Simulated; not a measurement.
# F6CdTi, RPBE with spin-orbit coupling: a self-consistent calculation at fixed positions

Program: an electronic-structure code (development build), plane waves with its own PAW datasets. The cell is strained, with displaced atoms. It was generated, and needn't be a real material.

## Input

Lengths are in Å, energies in eV and positions fractional. Keys for the starting density, mixing and convergence are left out.

```yaml
crystal:
  lattice:
    - [5.47274, -0.01754, 0.06687]
    - [-2.75156, 4.757406, -0.031309]
    - [-2.682423, 1.593815, 4.56125]
  atoms:
    - { symbol: F, position: [0.451815, 0.987219, 0.208711] }
    - { symbol: F, position: [0.00187, 0.218653, 0.180167] }
    - { symbol: F, position: [0.746457, 0.626884, 0.190721] }
    - { symbol: F, position: [0.613918, 0.049873, 0.786866] }
    - { symbol: F, position: [0.961811, 0.809003, 0.826242] }
    - { symbol: F, position: [0.217738, 0.36794, 0.8129] }
    - { symbol: Cd, position: [0.022405, 0.024111, 0.018646] }
    - { symbol: Ti, position: [0.514442, 0.501521, 0.487449], spin: 1, spin_axis: [-0.48539, 0.2884, 0.82536] }
kpoints:
  mp_grid: { grid: [4, 4, 4], shift: [0.5, 0.5, 0.0] }
magnetization:
  noncollinear: true
  spin_orbit: true
scf:
  occupations: { method: fermi_dirac }
hamiltonian:
  pseudopotentials: { kind: paw_fr }
  xc: rpbe
basis:
  ecutwfc: 420
```

## Result

- Free energy: -15625.8561 eV per cell, -1953.2320 eV per atom (its zero depends on the PAW datasets)
- Energy extrapolated to zero smearing: -15625.7871 eV per cell
- Valence electrons: 74
- k-points at the start of the run: 64
- Spin: spinor wavefunctions
- Total spin moment of the cell: about (-0.1, 0.3, 0.2) μB

Electrons near each atom are the smooth valence density's integral over a sphere (radii in Å: F 0.96, Cd 1.40, Ti 1.40). The spheres may overlap, only waves up to 11 Å⁻¹ are summed, and the values aren't ionic charges. The spin moments are the program's own, under a smooth weight round each atom that overlaps its neighbours', so an atom can show some of a neighbour's spin and they needn't add up to the total.

| Atom | Electrons | Spin moment (x, y, z), μB |
|---|---|---|
| F 1 | 6.65 | 0.03, -0.03, -0.02 |
| F 2 | 6.79 | 0.09, -0.10, -0.05 |
| F 3 | 6.69 | 0.04, -0.04, -0.02 |
| F 4 | 6.68 | 0.03, -0.04, -0.02 |
| F 5 | 6.79 | 0.08, -0.09, -0.04 |
| F 6 | 6.82 | 0.08, -0.09, -0.04 |
| Cd 7 | 20.73 | 0.17, -0.19, -0.10 |
| Ti 8 | 10.04 | -0.51, 0.65, 0.36 |

Long-wave Fourier components of the smooth valence density, as the integral over the cell of the density times exp(-iG·r), in electrons:

| h k l | d, Å | Re | Im |
|---|---|---|---|
| 0 0 1 | 4.593 | 20.8 | -2.73 |
| 1 0 0 | 4.503 | 9.89 | 2.39 |
| 0 1 0 | 4.488 | 14.4 | -4.24 |
| 1 -1 -1 | 4.465 | 12.0 | 2.86 |
| 1 -1 0 | 3.952 | 24.8 | 2.30 |
| 0 1 1 | 3.912 | 24.4 | -3.02 |
| 1 0 -1 | 3.858 | 22.3 | -2.98 |
| 1 0 1 | 2.814 | 25.6 | -0.66 |
| 0 1 -1 | 2.787 | 20.4 | -2.04 |
| 1 -1 -2 | 2.762 | 19.6 | -2.13 |
| 1 -2 -1 | 2.748 | 4.01 | -0.83 |
| 2 -1 -1 | 2.736 | 5.68 | -2.52 |
| 1 1 0 | 2.732 | 4.67 | -2.80 |
| 1 -1 1 | 2.406 | 5.23 | 0.47 |

This state isn't known to be the ground state.
